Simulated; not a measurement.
# TbCd, HSE06: a self-consistent calculation at fixed positions

Program: an electronic-structure code (development build), plane waves with its own PAW datasets. The cell matches entry 1524580 of the Crystallography Open Database, at 1.031 times its volume per atom.

## Input

Lengths are in Å, energies in eV and positions fractional. Keys for the starting density, mixing and convergence are left out.

```yaml
crystal:
  lattice:
    - [3.77268, 0.0, 0.0]
    - [0.0, 3.77268, 0.0]
    - [0.0, 0.0, 3.77268]
  atoms:
    - { symbol: Tb, position: [0.0, 0.0, 0.0], spin: 6.0 }
    - { symbol: Cd, position: [0.5, 0.5, 0.5] }
kpoints:
  mp_grid: { grid: [5, 5, 5], shift: [0, 0, 0] }
magnetization:
  spin_polarized: true
scf:
  occupations: { method: cold, width: 0.1427 }
hamiltonian:
  pseudopotentials: { kind: paw }
  xc: hse06
basis:
  ecutwfc: 420
```

## Result

- Free energy: -18204.3738 eV per cell, -9102.1869 eV per atom (its zero depends on the PAW datasets)
- Energy extrapolated to zero smearing: -18204.3740 eV per cell
- Valence electrons: 39
- k-points at the start of the run: 10
- Spin: collinear
- Total spin moment of the cell: about 6.9 μB

Electrons near each atom are the smooth valence density's integral over a sphere (radii in Å: Tb 1.40, Cd 1.40). The spheres may overlap, only waves up to 11 Å⁻¹ are summed, and the values aren't ionic charges. The spin moments are the program's own, from other spheres that don't overlap.

| Atom | Electrons | Spin moment, μB |
|---|---|---|
| Tb 1 | 16.62 | 6.41 |
| Cd 2 | 18.80 | 0.07 |

Long-wave Fourier components of the smooth valence density, as its integral over the cell times exp(-iG·r), in electrons:

| h k l | d, Å | Re | Im |
|---|---|---|---|
| 0 0 1 | 3.773 | -2.05 | 0.00 |
| 0 1 0 | 3.773 | -2.05 | 0.00 |
| 1 0 0 | 3.773 | -2.05 | 0.00 |
| 0 1 1 | 2.668 | 22.7 | 0.00 |
| 0 1 -1 | 2.668 | 22.7 | 0.00 |
| 1 0 1 | 2.668 | 22.7 | 0.00 |
| 1 0 -1 | 2.668 | 22.7 | 0.00 |
| 1 1 0 | 2.668 | 22.7 | 0.00 |
| 1 -1 0 | 2.668 | 22.7 | 0.00 |
| 1 1 1 | 2.178 | -1.63 | 0.00 |
| 1 1 -1 | 2.178 | -1.63 | 0.00 |
| 1 -1 1 | 2.178 | -1.63 | 0.00 |
| 1 -1 -1 | 2.178 | -1.63 | 0.00 |
| 0 0 2 | 1.886 | 15.6 | 0.00 |

This state isn't known to be the ground state. A hybrid can settle in a wrong state on a partly filled d or f shell, so these values are doubtful.
